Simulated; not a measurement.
# Au2La2Ge2, r2SCAN: a self-consistent calculation at fixed positions

Program: an electronic-structure code (development build), plane waves with its own PAW datasets. The cell is a crystal's, with a point defect. It was generated, and needn't be a real material.

## Input

Lengths are in Å, energies in eV and positions fractional. Keys for the starting density, mixing and convergence are left out.

```yaml
crystal:
  lattice:
    - [4.509329, -0.001175, -0.000815]
    - [-2.255682, 3.906287, -0.00044]
    - [-0.00149, -0.001789, 8.253102]
  atoms:
    - { symbol: Au, position: [0.988325, 0.971993, 0.027194] }
    - { symbol: La, position: [0.006525, 0.01001, 0.518879] }
    - { symbol: Au, position: [0.356486, 0.678467, 0.266124] }
    - { symbol: La, position: [0.691818, 0.353989, 0.747635] }
    - { symbol: Ge, position: [0.32242, 0.656993, 0.779678] }
    - { symbol: Ge, position: [0.681248, 0.336495, 0.258891] }
kpoints:
  mp_grid: { grid: [5, 5, 2], shift: [0.0, 0.0, 0.5] }
magnetization:
  spin_polarized: false
scf:
  occupations: { method: fermi_dirac }
  lower_state_search: "off"
hamiltonian:
  pseudopotentials: { kind: paw }
  xc: r2scan
basis:
  ecutwfc: 500
```

## Result

- Free energy: -47462.1872 eV per cell, -7910.3645 eV per atom (its zero depends on the PAW datasets)
- Energy extrapolated to zero smearing: -47462.1375 eV per cell
- Valence electrons: 88
- k-points at the start of the run: 25
- Spin: not polarised

Electrons near each atom are the smooth valence density's integral over a sphere (radii in Å: Au 1.40, La 1.40, Ge 1.40). The spheres may overlap, only waves up to 11 Å⁻¹ are summed, and the values aren't ionic charges.

| Atom | Electrons |
|---|---|
| Au 1 | 17.68 |
| La 2 | 8.24 |
| Au 3 | 17.89 |
| La 4 | 8.63 |
| Ge 5 | 13.31 |
| Ge 6 | 12.85 |

Long-wave Fourier components of the smooth valence density, as the integral over the cell of the density times exp(-iG·r), in electrons:

| h k l | d, Å | Re | Im |
|---|---|---|---|
| 0 0 1 | 8.253 | 7.99 | -10.3 |
| 0 0 2 | 4.127 | -22.5 | 1.89 |
| 1 -1 0 | 3.906 | -1.20 | 6.97 |
| 0 1 0 | 3.906 | -1.85 | 10.2 |
| 1 0 0 | 3.904 | -0.44 | -4.90 |
| 0 1 -1 | 3.531 | 9.15 | 2.94 |
| 1 -1 -1 | 3.531 | 9.78 | -2.49 |
| 1 -1 1 | 3.531 | 6.42 | 1.64 |
| 1 0 -1 | 3.530 | 4.43 | -4.73 |
| 0 1 1 | 3.530 | 6.56 | 4.31 |
| 1 0 1 | 3.529 | 12.4 | 4.44 |
| 0 1 -2 | 2.837 | 33.8 | 3.18 |
| 1 -1 -2 | 2.837 | 34.8 | 0.18 |
| 1 0 -2 | 2.837 | 25.5 | 13.1 |

This state isn't known to be the ground state.
